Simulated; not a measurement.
# Tb2H4O6Si2Gd2, a composed functional: a self-consistent calculation at fixed positions

Program: an electronic-structure code (development build), plane waves with its own PAW datasets. The cell is a stack of two films. It was generated, and needn't be a real material.

## Input

Lengths are in Å, energies in eV and positions fractional. Keys for the starting density, mixing and convergence are left out.

```yaml
crystal:
  lattice:
    - [4.015372, -0.021007, -0.005113]
    - [2.025879, -3.461039, 0.002746]
    - [-0.021027, -0.02518, 16.399879]
  atoms:
    - { symbol: Tb, position: [0.000541, 0.148397, 0.080158] }
    - { symbol: Tb, position: [0.345849, 0.471928, 0.222195] }
    - { symbol: H, position: [0.349865, 0.43469, 0.116005] }
    - { symbol: H, position: [0.648823, 0.803518, 0.260075] }
    - { symbol: H, position: [0.686173, 0.806155, 0.039093] }
    - { symbol: H, position: [0.017559, 0.108952, 0.187645] }
    - { symbol: O, position: [0.473471, 0.613163, 0.407098] }
    - { symbol: O, position: [0.600343, 0.303423, 0.742499] }
    - { symbol: O, position: [0.480978, 0.146371, 0.415836] }
    - { symbol: O, position: [0.208926, 0.300717, 0.744086] }
    - { symbol: O, position: [0.037427, 0.600539, 0.408332] }
    - { symbol: O, position: [0.190954, 0.763251, 0.741379] }
    - { symbol: Si, position: [0.654034, 0.813645, 0.414009] }
    - { symbol: Si, position: [0.992913, 0.147997, 0.742104] }
    - { symbol: Gd, position: [0.347181, 0.45687, 0.907054] }
    - { symbol: Gd, position: [0.337918, 0.442558, 0.575361] }
kpoints:
  mp_grid: { grid: [5, 5, 2], shift: [0.0, 0.5, 0.0] }
magnetization:
  spin_polarized: false
scf:
  occupations: { method: fermi_dirac }
  lower_state_search: "off"
hamiltonian:
  pseudopotentials: { kind: paw }
  xc: { exchange: pbe, correlation: pbe }
basis:
  ecutwfc: 420
```

## Result

- Free energy: -43233.3160 eV per cell, -2702.0822 eV per atom (its zero depends on the PAW datasets)
- Energy extrapolated to zero smearing: -43231.5817 eV per cell
- Valence electrons: 122
- k-points at the start of the run: 26
- Spin: not polarised

Electrons near each atom are the smooth valence density's integral over a sphere (radii in Å: Tb 1.40, H 0.66, O 0.95, Si 1.40, Gd 1.40). The spheres may overlap, only waves up to 11 Å⁻¹ are summed, and the values aren't ionic charges.

| Atom | Electrons |
|---|---|
| Tb 1 | 17.04 |
| Tb 2 | 16.97 |
| H 3 | 0.76 |
| H 4 | 0.64 |
| H 5 | 0.61 |
| H 6 | 0.76 |
| O 7 | 6.02 |
| O 8 | 6.06 |
| O 9 | 6.26 |
| O 10 | 6.16 |
| O 11 | 6.02 |
| O 12 | 6.11 |
| Si 13 | 12.50 |
| Si 14 | 11.41 |
| Gd 15 | 15.76 |
| Gd 16 | 15.73 |

Long-wave Fourier components of the smooth valence density, as its integral over the cell times exp(-iG·r), in electrons:

| h k l | d, Å | Re | Im |
|---|---|---|---|
| 0 0 1 | 16.400 | 1.17 | -2.27 |
| 0 0 2 | 8.200 | -3.30 | -4.27 |
| 0 0 3 | 5.467 | -7.70 | -11.4 |
| 0 0 4 | 4.100 | -1.80 | 10.3 |
| 1 1 0 | 3.486 | 19.2 | 31.3 |
| 1 0 0 | 3.455 | -12.7 | -36.9 |
| 0 1 0 | 3.450 | -32.3 | -21.0 |
| 1 1 -1 | 3.411 | 17.4 | -12.7 |
| 1 1 1 | 3.410 | 5.54 | -10.2 |
| 1 0 -1 | 3.383 | 9.08 | 2.08 |
| 0 1 1 | 3.379 | 12.0 | -12.9 |
| 1 0 1 | 3.378 | 19.5 | -1.25 |
| 0 1 -1 | 3.374 | 3.93 | -8.45 |
| 0 0 5 | 3.280 | 7.77 | 4.61 |

This state isn't known to be the ground state.
